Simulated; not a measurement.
# K2Cr2Cl6, PBE: a self-consistent calculation at fixed positions

Program: an electronic-structure code (development build), plane waves with its own PAW datasets. The cell is a known structure type with other elements put in, then strained and with its atoms displaced. It was generated, and needn't be a real material.

## Input

Lengths are in Å, energies in eV and positions fractional. Keys for the starting density, mixing and convergence are left out.

```yaml
crystal:
  lattice:
    - [3.537071, 6.282883, 0.172081]
    - [-3.688574, 6.370354, 0.062557]
    - [0.093946, 0.116201, 6.087988]
  atoms:
    - { symbol: K, position: [0.337351, 0.333493, 0.750902] }
    - { symbol: K, position: [0.665648, 0.66647, 0.253036] }
    - { symbol: Cr, position: [0.000693, 0.997966, 0.998992] }
    - { symbol: Cr, position: [0.999128, 0.005829, 0.506643] }
    - { symbol: Cl, position: [0.160001, 0.688134, 0.283675] }
    - { symbol: Cl, position: [0.306099, 0.846212, 0.775766] }
    - { symbol: Cl, position: [0.157202, 0.163144, 0.277988] }
    - { symbol: Cl, position: [0.83916, 0.314363, 0.778948] }
    - { symbol: Cl, position: [0.683187, 0.161337, 0.283413] }
    - { symbol: Cl, position: [0.844686, 0.84654, 0.776428] }
kpoints:
  mp_grid: { grid: [3, 3, 3], shift: [0.5, 0.0, 0.0] }
magnetization:
  spin_polarized: false
scf:
  occupations: { method: fermi_dirac }
  lower_state_search: "off"
hamiltonian:
  pseudopotentials: { kind: paw }
  xc: pbe
basis:
  ecutwfc: 420
```

## Result

- Free energy: -16318.3987 eV per cell, -1631.8399 eV per atom (its zero depends on the PAW datasets)
- Energy extrapolated to zero smearing: -16318.1438 eV per cell
- Valence electrons: 88
- k-points at the start of the run: 14
- Spin: not polarised

Electrons near each atom are the smooth valence density's integral over a sphere (radii in Å: K 1.40, Cr 1.40, Cl 1.28). The spheres may overlap, only waves up to 11 Å⁻¹ are summed, and the values aren't ionic charges.

| Atom | Electrons |
|---|---|
| K 1 | 7.76 |
| K 2 | 7.76 |
| Cr 3 | 13.19 |
| Cr 4 | 13.16 |
| Cl 5 | 6.22 |
| Cl 6 | 6.26 |
| Cl 7 | 6.22 |
| Cl 8 | 6.22 |
| Cl 9 | 6.22 |
| Cl 10 | 6.23 |

Long-wave Fourier components of the smooth valence density, as its integral over the cell times exp(-iG·r), in electrons:

| h k l | d, Å | Re | Im |
|---|---|---|---|
| 0 1 0 | 6.339 | 26.1 | -0.64 |
| 1 1 0 | 6.322 | 26.8 | 0.00 |
| 1 0 0 | 6.204 | 25.9 | -0.09 |
| 0 0 1 | 6.083 | -0.61 | 0.67 |
| 1 1 1 | 4.469 | -4.18 | 0.03 |
| 1 0 1 | 4.446 | 3.63 | 1.98 |
| 0 1 -1 | 4.407 | -3.61 | 0.70 |
| 0 1 1 | 4.371 | 3.66 | 2.59 |
| 1 1 -1 | 4.302 | 4.00 | -2.08 |
| 1 0 -1 | 4.248 | -3.43 | 0.36 |
| 1 2 0 | 3.680 | 23.9 | -0.01 |
| 1 -1 0 | 3.611 | 23.7 | -0.23 |
| 2 1 0 | 3.601 | 23.8 | -0.48 |
| 1 2 1 | 3.173 | 0.30 | 1.36 |

This state isn't known to be the ground state.
